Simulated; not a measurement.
# P2Lu2Au2, revPBE0: a self-consistent calculation at fixed positions

Program: an electronic-structure code (development build), plane waves with its own PAW datasets. The cell is a known structure type with other elements put in, at an estimated volume. It was generated, and needn't be a real material.

## Input

Lengths are in Å, energies in eV and positions fractional. Keys for the starting density, mixing and convergence are left out.

```yaml
crystal:
  lattice:
    - [4.340043, 0.0, 0.0]
    - [-2.170022, 3.758591, 0.0]
    - [0.0, 0.0, 7.052929]
  atoms:
    - { symbol: P, position: [0.3333, 0.6667, 0.2886] }
    - { symbol: P, position: [0.6666, 0.3333, 0.7886] }
    - { symbol: Lu, position: [0.0, 0.0, 0.9941] }
    - { symbol: Lu, position: [0.0, 0.0, 0.4941] }
    - { symbol: Au, position: [0.3333, 0.6667, 0.7] }
    - { symbol: Au, position: [0.6666, 0.3333, 0.2] }
kpoints:
  mp_grid: { grid: [3, 3, 2], shift: [0, 0, 0] }
magnetization:
  spin_polarized: false
scf:
  occupations: { method: fermi_dirac }
hamiltonian:
  pseudopotentials: { kind: paw }
  xc: revpbe0
basis:
  ecutwfc: 420
```

## Result

The hybrid ran on the mesh above. Its free energy and density were then corrected to a 5×5×3 mesh, by adding the change that a revPBE run showed between the two meshes.

- Free energy: -57306.8069 eV per cell, -9551.1345 eV per atom (its zero depends on the PAW datasets)
- Valence electrons: 98
- k-points at the start of the run: 8
- Spin: not polarised

Electrons near each atom are the smooth valence density's integral over a sphere (radii in Å: P 1.39, Lu 1.40, Au 1.40). The spheres may overlap, only waves up to 11 Å⁻¹ are summed, and the values aren't ionic charges.

| Atom | Electrons |
|---|---|
| P 1 | 4.60 |
| P 2 | 4.60 |
| Lu 3 | 22.85 |
| Lu 4 | 22.85 |
| Au 5 | 18.07 |
| Au 6 | 18.07 |

Long-wave Fourier components of the smooth valence density, as its integral over the cell times exp(-iG·r), in electrons:

| h k l | d, Å | Re | Im |
|---|---|---|---|
| 0 1 0 | 3.759 | 22.0 | 0.00 |
| 1 -1 0 | 3.759 | 22.0 | -0.01 |
| 1 0 0 | 3.759 | 22.0 | -0.01 |
| 0 0 2 | 3.526 | 11.5 | -10.6 |
| 0 1 1 | 3.317 | -17.3 | -7.70 |
| 0 1 -1 | 3.317 | 17.3 | -7.70 |
| 1 0 1 | 3.317 | 17.3 | 7.72 |
| 1 0 -1 | 3.317 | -17.3 | 7.71 |
| 1 -1 1 | 3.317 | -17.3 | -7.72 |
| 1 -1 -1 | 3.317 | 17.3 | -7.71 |
| 0 1 2 | 2.572 | 40.0 | 7.66 |
| 0 1 -2 | 2.572 | 40.0 | -7.66 |
| 1 -1 2 | 2.572 | 40.0 | 7.65 |
| 1 -1 -2 | 2.572 | 40.1 | -7.64 |

This state isn't known to be the ground state.
